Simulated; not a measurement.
# N4O6CdCs, PBE: a self-consistent calculation at fixed positions

Program: an electronic-structure code (development build), plane waves with its own PAW datasets. The cell is a crystal's, with a point defect. It was generated, and needn't be a real material.

## Input

Lengths are in Å, energies in eV and positions fractional. Keys for the starting density, mixing and convergence are left out.

```yaml
crystal:
  lattice:
    - [4.032789, 2.362888, 3.338225]
    - [-3.91253, 2.342937, 3.204327]
    - [0.042852, -4.674059, 3.248685]
  atoms:
    - { symbol: "N", position: [0.041939, 0.10185, 0.488599] }
    - { symbol: "N", position: [0.463297, 0.048372, 0.092341] }
    - { symbol: "N", position: [0.106305, 0.483319, 0.98943] }
    - { symbol: O, position: [0.877649, 0.983031, 0.589462] }
    - { symbol: O, position: [0.605452, 0.873509, 0.018757] }
    - { symbol: O, position: [0.994776, 0.619966, 0.865805] }
    - { symbol: Cd, position: [0.013451, 0.006197, 0.033869] }
    - { symbol: O, position: [0.244636, 0.096953, 0.569221] }
    - { symbol: O, position: [0.56381, 0.230826, 0.071417] }
    - { symbol: O, position: [0.054782, 0.552944, 0.262277] }
    - { symbol: Cs, position: [0.535165, 0.551299, 0.552447] }
    - { symbol: "N", position: [0.310788, 0.303705, 0.987077] }
kpoints:
  mp_grid: { grid: [3, 3, 3], shift: [0.5, 0.0, 0.0] }
magnetization:
  spin_polarized: false
scf:
  occupations: { method: fermi_dirac }
  lower_state_search: "off"
hamiltonian:
  pseudopotentials: { kind: paw }
  xc: pbe
basis:
  ecutwfc: 420
```

## Result

- Free energy: -18848.1507 eV per cell, -1570.6792 eV per atom (its zero depends on the PAW datasets)
- Energy extrapolated to zero smearing: -18848.0808 eV per cell
- Valence electrons: 85
- k-points at the start of the run: 14
- Spin: not polarised

Electrons near each atom are the smooth valence density's integral over a sphere (radii in Å: N 1.02, O 0.95, Cd 1.40, Cs 1.40). The spheres may overlap, only waves up to 11 Å⁻¹ are summed, and the values aren't ionic charges.

| Atom | Electrons |
|---|---|
| N 1 | 5.83 |
| N 2 | 6.14 |
| N 3 | 5.62 |
| O 4 | 5.82 |
| O 5 | 5.81 |
| O 6 | 5.99 |
| Cd 7 | 18.45 |
| O 8 | 5.91 |
| O 9 | 6.16 |
| O 10 | 5.44 |
| Cs 11 | 6.69 |
| N 12 | 4.89 |

Long-wave Fourier components of the smooth valence density, as its integral over the cell times exp(-iG·r), in electrons:

| h k l | d, Å | Re | Im |
|---|---|---|---|
| 1 0 0 | 5.743 | 18.5 | -6.87 |
| 0 0 1 | 5.691 | 22.9 | -2.94 |
| 0 1 0 | 5.572 | 18.4 | -5.59 |
| 1 0 -1 | 4.043 | 7.23 | -1.65 |
| 1 0 1 | 4.041 | 4.93 | -1.00 |
| 1 1 0 | 4.028 | 0.93 | 7.70 |
| 0 1 -1 | 4.026 | 11.3 | 0.15 |
| 1 -1 0 | 3.971 | 17.2 | -2.02 |
| 0 1 1 | 3.938 | 5.63 | -2.67 |
| 1 1 -1 | 3.313 | -6.83 | 11.5 |
| 1 -1 1 | 3.281 | -3.35 | 4.32 |
| 1 1 1 | 3.262 | -3.11 | 13.0 |
| 1 -1 -1 | 3.233 | -3.63 | -7.64 |
| 2 0 0 | 2.872 | 26.1 | -9.63 |

This state isn't known to be the ground state.
